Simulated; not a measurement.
# Tl3Pd3Pr3, r2SCAN: a self-consistent calculation at fixed positions

Program: an electronic-structure code (development build), plane waves with its own PAW datasets. The cell is a known structure type with other elements put in, at an estimated volume. It was generated, and needn't be a real material.

## Input

Lengths are in Å, energies in eV and positions fractional. Keys for the starting density, mixing and convergence are left out.

```yaml
crystal:
  lattice:
    - [3.92316607, 6.79511912, 0.0]
    - [-3.92316607, 6.79511912, 0.0]
    - [0.0, 0.0, 3.84637966]
  atoms:
    - { symbol: Tl, position: [0.245, 0.755, 0.0] }
    - { symbol: Tl, position: [0.755, 0.0, 0.0] }
    - { symbol: Tl, position: [0.0, 0.245, 0.0] }
    - { symbol: Pd, position: [0.0, 0.0, 0.5] }
    - { symbol: Pd, position: [0.3333, 0.3334, 0.0] }
    - { symbol: Pd, position: [0.6667, 0.6666, 0.0] }
    - { symbol: Pr, position: [0.585, 0.415, 0.5] }
    - { symbol: Pr, position: [0.415, 0.0, 0.5] }
    - { symbol: Pr, position: [0.0, 0.585, 0.5] }
kpoints:
  mp_grid: { grid: [3, 3, 5], shift: [0.0, 0.0, 0.5] }
magnetization:
  spin_polarized: false
scf:
  occupations: { method: methfessel_paxton, width: 0.0353 }
hamiltonian:
  pseudopotentials: { kind: paw }
  xc: r2scan
basis:
  ecutwfc: 500
```

## Result

- Free energy: -76180.5347 eV per cell, -8464.5039 eV per atom (its zero depends on the PAW datasets)
- Energy extrapolated to zero smearing: -76180.5343 eV per cell
- Valence electrons: 132
- k-points at the start of the run: 23 (the crystal's symmetry wasn't imposed)
- Spin: not polarised

Electrons near each atom are the smooth valence density's integral over a sphere (radii in Å: Tl 1.40, Pd 1.40, Pr 1.40). The spheres may overlap, only waves up to 11 Å⁻¹ are summed, and the values aren't ionic charges.

| Atom | Electrons |
|---|---|
| Tl 1 | 11.49 |
| Tl 2 | 11.49 |
| Tl 3 | 11.49 |
| Pd 4 | 17.51 |
| Pd 5 | 17.37 |
| Pd 6 | 17.36 |
| Pr 7 | 10.40 |
| Pr 8 | 10.40 |
| Pr 9 | 10.40 |

Long-wave Fourier components of the smooth valence density, as its integral over the cell times exp(-iG·r), in electrons:

| h k l | d, Å | Re | Im |
|---|---|---|---|
| 0 1 0 | 6.795 | 4.27 | 0.01 |
| 1 0 0 | 6.795 | 4.29 | 0.01 |
| 1 1 0 | 6.795 | 4.29 | -0.01 |
| 1 -1 0 | 3.923 | 23.9 | 2.67 |
| 1 2 0 | 3.923 | 23.9 | 2.67 |
| 2 1 0 | 3.923 | 23.9 | -2.67 |
| 0 0 1 | 3.846 | 17.4 | 0.00 |
| 0 2 0 | 3.398 | 4.99 | 0.01 |
| 2 0 0 | 3.398 | 4.96 | 0.01 |
| 2 2 0 | 3.398 | 4.96 | -0.01 |
| 0 1 1 | 3.347 | -12.6 | -0.02 |
| 0 1 -1 | 3.347 | -12.6 | -0.02 |
| 1 0 1 | 3.347 | -12.5 | -0.02 |
| 1 0 -1 | 3.347 | -12.5 | -0.02 |

This state isn't known to be the ground state.
